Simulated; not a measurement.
# Mn2In2, PBE: a self-consistent calculation at fixed positions

Program: an electronic-structure code (development build), plane waves with its own PAW datasets. The cell is a known structure type with other elements put in, then strained and with its atoms displaced. It was generated, and needn't be a real material.

## Input

Lengths are in Å, energies in eV and positions fractional. Keys for the starting density, mixing and convergence are left out.

```yaml
crystal:
  lattice:
    - [4.04724, 0.080733, -0.053332]
    - [-1.953703, 3.284408, 0.007461]
    - [-0.086348, -0.035904, 6.381024]
  atoms:
    - { symbol: Mn, position: [0.04345, 0.050708, 0.978671] }
    - { symbol: Mn, position: [0.972863, 0.961998, 0.501552] }
    - { symbol: In, position: [0.242531, 0.563008, 0.266242] }
    - { symbol: In, position: [0.630731, 0.296483, 0.757304] }
kpoints:
  mp_grid: { grid: [5, 5, 3], shift: [0.0, 0.5, 0.0] }
magnetization:
  spin_polarized: false
scf:
  occupations: { method: fermi_dirac }
  lower_state_search: "off"
hamiltonian:
  pseudopotentials: { kind: paw }
  xc: pbe
basis:
  ecutwfc: 420
```

## Result

- Free energy: -18988.3809 eV per cell, -4747.0952 eV per atom (its zero depends on the PAW datasets)
- Energy extrapolated to zero smearing: -18988.1686 eV per cell
- Valence electrons: 56
- k-points at the start of the run: 38
- Spin: not polarised

Electrons near each atom are the smooth valence density's integral over a sphere (radii in Å: Mn 1.40, In 1.40). The spheres may overlap, only waves up to 11 Å⁻¹ are summed, and the values aren't ionic charges.

| Atom | Electrons |
|---|---|
| Mn 1 | 14.26 |
| Mn 2 | 14.23 |
| In 3 | 11.57 |
| In 4 | 11.57 |

Long-wave Fourier components of the smooth valence density, as its integral over the cell times exp(-iG·r), in electrons:

| h k l | d, Å | Re | Im |
|---|---|---|---|
| 0 0 1 | 6.379 | -0.75 | 2.02 |
| 1 0 0 | 3.519 | 16.7 | -3.48 |
| 1 -1 0 | 3.393 | 14.5 | 0.09 |
| 0 1 0 | 3.323 | 11.2 | -5.63 |
| 0 0 2 | 3.189 | 5.31 | 4.99 |
| 1 0 -1 | 3.119 | 12.4 | 0.62 |
| 1 0 1 | 3.044 | -13.4 | -7.64 |
| 1 -1 -1 | 3.017 | -13.2 | -0.71 |
| 1 -1 1 | 2.975 | 13.2 | 1.10 |
| 0 1 -1 | 2.960 | -10.0 | -12.4 |
| 0 1 1 | 2.934 | 10.5 | -0.17 |
| 1 0 -2 | 2.397 | 19.1 | -1.08 |
| 1 -1 -2 | 2.344 | 23.0 | -1.68 |
| 1 0 2 | 2.330 | 21.5 | 2.36 |

This state isn't known to be the ground state.
